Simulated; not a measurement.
# SiH4, PBE: a self-consistent calculation at fixed positions

Program: an electronic-structure code (development build), plane waves with its own PAW datasets. The system is an isolated atom, molecule or cluster in a periodic box.

## Input

Lengths are in Å, energies in eV and positions fractional. Keys for the starting density, mixing and convergence are left out.

```yaml
crystal:
  lattice:
    - [12.342858, 0.0, 0.0]
    - [0.0, 12.412892, 0.0]
    - [0.0, 0.0, 12.664272]
  atoms:
    - { symbol: Si, position: [0.499129378, 0.491965161, 0.508631762] }
    - { symbol: H, position: [0.582272502, 0.463874306, 0.592874259] }
    - { symbol: H, position: [0.417727498, 0.415370653, 0.501775489] }
    - { symbol: H, position: [0.563957372, 0.462193831, 0.407125741] }
    - { symbol: H, position: [0.465518295, 0.584629347, 0.496951258] }
kpoints:
  mp_grid: { grid: [1, 1, 1], shift: [0.0, 0.0, 0.0] }
magnetization:
  spin_polarized: false
scf:
  occupations: { method: gaussian, width: 0.0507 }
  lower_state_search: "off"
hamiltonian:
  pseudopotentials: { kind: paw }
  xc: pbe
basis:
  ecutwfc: 420
```

## Result

- Free energy: -698.0829 eV per cell, -139.6166 eV per atom (its zero depends on the PAW datasets)
- Energy extrapolated to zero smearing: -698.0829 eV per cell
- Valence electrons: 8
- k-points at the start of the run: 1
- Spin: not polarised

Electrons near each atom are the smooth valence density's integral over a sphere (radii in Å: Si 1.40, H 0.66). The spheres may overlap, only waves up to 11 Å⁻¹ are summed, and the values aren't ionic charges.

| Atom | Electrons |
|---|---|
| Si 1 | 4.30 |
| H 2 | 0.70 |
| H 3 | 0.78 |
| H 4 | 0.69 |
| H 5 | 0.89 |

Long-wave Fourier components of the smooth valence density, as its integral over the cell times exp(-iG·r), in electrons:

| h k l | d, Å | Re | Im |
|---|---|---|---|
| 0 0 1 | 12.664 | -7.30 | 0.15 |
| 0 1 0 | 12.413 | -7.29 | -0.68 |
| 1 0 0 | 12.343 | -7.25 | 0.19 |
| 0 1 1 | 8.865 | 6.65 | 0.44 |
| 0 1 -1 | 8.865 | 6.62 | 0.72 |
| 1 0 1 | 8.839 | 6.58 | -0.14 |
| 1 0 -1 | 8.839 | 6.67 | 0.08 |
| 1 1 0 | 8.752 | 6.67 | 0.29 |
| 1 -1 0 | 8.752 | 6.55 | -0.81 |
| 1 1 1 | 7.200 | -6.02 | -0.25 |
| 1 1 -1 | 7.200 | -6.08 | -0.46 |
| 1 -1 1 | 7.200 | -5.95 | 0.67 |
| 1 -1 -1 | 7.200 | -6.05 | 0.46 |
| 0 0 2 | 6.332 | 5.51 | -0.24 |

This state isn't known to be the ground state.
